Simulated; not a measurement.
# Ba2O5Pb2, PBE: a self-consistent calculation at fixed positions

Program: an electronic-structure code (development build), plane waves with its own PAW datasets. The cell is a crystal's, with a point defect. It was generated, and needn't be a real material.

## Input

Lengths are in Å, energies in eV and positions fractional. Keys for the starting density, mixing and convergence are left out.

```yaml
crystal:
  lattice:
    - [-3.106845, 4.381685, 3.094633]
    - [6.132145, -0.021215, -0.051134]
    - [3.076911, 4.434291, -3.197833]
  atoms:
    - { symbol: Ba, position: [0.24044, 0.9811, 0.259172] }
    - { symbol: Ba, position: [0.781469, 0.020124, 0.791285] }
    - { symbol: O, position: [0.239259, 0.508336, 0.700457] }
    - { symbol: O, position: [0.778557, 0.003872, 0.277585] }
    - { symbol: O, position: [0.226785, 0.043462, 0.662663] }
    - { symbol: O, position: [0.728069, 0.462084, 0.777692] }
    - { symbol: O, position: [0.317268, 0.538937, 0.23259] }
    - { symbol: Pb, position: [0.551179, 0.543381, 0.495453] }
    - { symbol: Pb, position: [0.973679, 0.494787, 0.988597] }
kpoints:
  mp_grid: { grid: [4, 4, 4], shift: [0.0, 0.5, 0.0] }
magnetization:
  spin_polarized: false
scf:
  occupations: { method: fermi_dirac }
  lower_state_search: "off"
hamiltonian:
  pseudopotentials: { kind: paw }
  xc: pbe
basis:
  ecutwfc: 420
```

## Result

- Free energy: -38549.7700 eV per cell, -4283.3078 eV per atom (its zero depends on the PAW datasets)
- Energy extrapolated to zero smearing: -38549.7522 eV per cell
- Valence electrons: 78
- k-points at the start of the run: 32
- Spin: not polarised

Electrons near each atom are the smooth valence density's integral over a sphere (radii in Å: Ba 1.40, O 0.95, Pb 1.40). The spheres may overlap, only waves up to 11 Å⁻¹ are summed, and the values aren't ionic charges.

| Atom | Electrons |
|---|---|
| Ba 1 | 7.33 |
| Ba 2 | 7.37 |
| O 3 | 5.60 |
| O 4 | 5.68 |
| O 5 | 5.54 |
| O 6 | 5.72 |
| O 7 | 5.53 |
| Pb 8 | 12.35 |
| Pb 9 | 12.16 |

Long-wave Fourier components of the smooth valence density, as its integral over the cell times exp(-iG·r), in electrons:

| h k l | d, Å | Re | Im |
|---|---|---|---|
| 0 0 1 | 5.150 | -2.69 | 4.79 |
| 1 -1 0 | 5.050 | 3.02 | 4.04 |
| 1 0 0 | 5.037 | 1.23 | -0.32 |
| 0 1 1 | 5.016 | 2.42 | -9.50 |
| 1 -1 -1 | 4.410 | -24.6 | 1.96 |
| 1 0 1 | 4.407 | 12.1 | 7.46 |
| 0 1 0 | 4.337 | -13.5 | 1.06 |
| 0 1 2 | 3.135 | -16.2 | 2.79 |
| 1 -1 1 | 3.125 | -10.6 | -0.96 |
| 1 0 -1 | 3.120 | 17.1 | 0.81 |
| 2 -1 0 | 3.099 | -16.8 | -1.02 |
| 1 -2 -1 | 3.066 | 17.4 | 1.24 |
| 1 1 1 | 3.058 | -7.77 | 0.82 |
| 1 0 2 | 2.683 | -10.4 | 5.22 |

This state isn't known to be the ground state.
